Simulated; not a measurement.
# Dy2H6O6, r2SCAN: a self-consistent calculation at fixed positions

Program: an electronic-structure code (development build), plane waves with its own PAW datasets. The cell is strained, with displaced atoms. It was generated, and needn't be a real material.

## Input

Lengths are in Å, energies in eV and positions fractional. Keys for the starting density, mixing and convergence are left out.

```yaml
crystal:
  lattice:
    - [6.328133, -0.017388, 0.006511]
    - [-3.179125, 5.503237, -0.019973]
    - [0.003705, -0.010984, 3.608246]
  atoms:
    - { symbol: Dy, position: [0.340135, 0.676244, 0.257581] }
    - { symbol: Dy, position: [0.673092, 0.334214, 0.760693] }
    - { symbol: H, position: [0.279045, 0.153583, 0.251622] }
    - { symbol: H, position: [0.137309, 0.282783, 0.750303] }
    - { symbol: H, position: [0.858032, 0.128078, 0.239014] }
    - { symbol: H, position: [0.71445, 0.849948, 0.755359] }
    - { symbol: H, position: [0.861759, 0.713058, 0.244876] }
    - { symbol: H, position: [0.155263, 0.867905, 0.733178] }
    - { symbol: O, position: [0.394682, 0.30554, 0.255276] }
    - { symbol: O, position: [0.083397, 0.386334, 0.742265] }
    - { symbol: O, position: [0.690645, 0.073414, 0.27185] }
    - { symbol: O, position: [0.596237, 0.68692, 0.728044] }
    - { symbol: O, position: [0.918838, 0.598485, 0.249565] }
    - { symbol: O, position: [0.314398, 0.920174, 0.7533] }
kpoints:
  mp_grid: { grid: [4, 4, 5], shift: [0.0, 0.0, 0.0] }
magnetization:
  spin_polarized: false
scf:
  occupations: { method: fermi_dirac }
  lower_state_search: standard
hamiltonian:
  pseudopotentials: { kind: paw }
  xc: r2scan
basis:
  ecutwfc: 500
```

## Result

- Free energy: -24745.4783 eV per cell, -1767.5342 eV per atom (its zero depends on the PAW datasets)
- Energy extrapolated to zero smearing: -24745.2143 eV per cell
- Valence electrons: 82
- k-points at the start of the run: 42
- Spin: not polarised

Electrons near each atom are the smooth valence density's integral over a sphere (radii in Å: Dy 1.40, H 0.66, O 0.95). The spheres may overlap, only waves up to 11 Å⁻¹ are summed, and the values aren't ionic charges.

| Atom | Electrons |
|---|---|
| Dy 1 | 17.67 |
| Dy 2 | 17.65 |
| H 3 | 1.36 |
| H 4 | 1.32 |
| H 5 | 1.13 |
| H 6 | 1.17 |
| H 7 | 1.08 |
| H 8 | 1.29 |
| O 9 | 5.97 |
| O 10 | 5.96 |
| O 11 | 5.91 |
| O 12 | 5.92 |
| O 13 | 5.89 |
| O 14 | 5.96 |

Long-wave Fourier components of the smooth valence density, as its integral over the cell times exp(-iG·r), in electrons:

| h k l | d, Å | Re | Im |
|---|---|---|---|
| 1 -1 0 | 5.497 | -19.3 | 0.80 |
| 0 1 0 | 5.494 | -17.4 | 0.16 |
| 1 0 0 | 5.471 | -18.8 | 0.36 |
| 0 0 1 | 3.608 | -1.44 | 0.00 |
| 1 -2 0 | 3.178 | 15.1 | 1.51 |
| 2 -1 0 | 3.164 | 14.0 | -1.46 |
| 1 1 0 | 3.163 | 14.1 | -2.49 |
| 0 1 -1 | 3.024 | -14.6 | -0.58 |
| 1 -1 1 | 3.023 | 13.1 | -2.23 |
| 1 0 -1 | 3.014 | 14.1 | -0.07 |
| 1 0 1 | 3.010 | -12.9 | 1.10 |
| 1 -1 -1 | 3.010 | -13.6 | -2.01 |
| 0 1 1 | 3.008 | 14.2 | -1.92 |
| 2 -2 0 | 2.748 | -13.1 | 0.89 |

This state isn't known to be the ground state.
